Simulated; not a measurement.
# In2S2, a composed functional: a self-consistent calculation at fixed positions

Program: an electronic-structure code (development build), plane waves with its own PAW datasets. The cell is a known structure type with other elements put in, at an estimated volume. It was generated, and needn't be a real material.

## Input

Lengths are in Å, energies in eV and positions fractional. Keys for the starting density, mixing and convergence are left out.

```yaml
crystal:
  lattice:
    - [3.935937, 0.0, 0.0]
    - [-1.967968, 3.408624, 0.0]
    - [0.0, 0.0, 6.342284]
  atoms:
    - { symbol: In, position: [0.3333, 0.6667, 0.0] }
    - { symbol: In, position: [0.6666, 0.3333, 0.5] }
    - { symbol: S, position: [0.3333, 0.6667, 0.375] }
    - { symbol: S, position: [0.6666, 0.3333, 0.875] }
kpoints:
  mp_grid: { grid: [3, 3, 2], shift: [0, 0, 0] }
magnetization:
  spin_polarized: false
scf:
  occupations: { method: fermi_dirac }
hamiltonian:
  pseudopotentials: { kind: paw }
  xc: { preset: r2scan0, exx: 0.224 }
basis:
  ecutwfc: 500
```

## Result

The hybrid ran on the mesh above. Its free energy and density were then corrected to a 5×5×3 mesh, by adding the change that an r2SCAN run showed between the two meshes.

- Free energy: -13033.3765 eV per cell, -3258.3441 eV per atom (its zero depends on the PAW datasets)
- Valence electrons: 38
- k-points at the start of the run: 8
- Spin: not polarised

Electrons near each atom are the smooth valence density's integral over a sphere (radii in Å: In 1.40, S 1.32). The spheres may overlap, only waves up to 11 Å⁻¹ are summed, and the values aren't ionic charges.

| Atom | Electrons |
|---|---|
| In 1 | 11.76 |
| In 2 | 11.76 |
| S 3 | 5.63 |
| S 4 | 5.63 |

Long-wave Fourier components of the smooth valence density, as the integral over the cell of the density times exp(-iG·r), in electrons:

| h k l | d, Å | Re | Im |
|---|---|---|---|
| 0 1 0 | 3.409 | -11.5 | 0.00 |
| 1 0 0 | 3.409 | -11.5 | 0.00 |
| 1 -1 0 | 3.409 | -11.5 | 0.00 |
| 0 0 2 | 3.171 | 15.8 | 5.90 |
| 0 1 1 | 3.002 | 3.18 | 9.90 |
| 0 1 -1 | 3.002 | -3.18 | 9.90 |
| 1 0 1 | 3.002 | -3.21 | -9.83 |
| 1 0 -1 | 3.002 | 3.21 | -9.83 |
| 1 -1 1 | 3.002 | 3.21 | 9.83 |
| 1 -1 -1 | 3.002 | -3.21 | 9.83 |
| 0 1 2 | 2.322 | -5.86 | -1.43 |
| 0 1 -2 | 2.322 | -5.86 | 1.43 |
| 1 0 2 | 2.322 | -5.86 | -1.47 |
| 1 0 -2 | 2.322 | -5.86 | 1.46 |

This state isn't known to be the ground state.
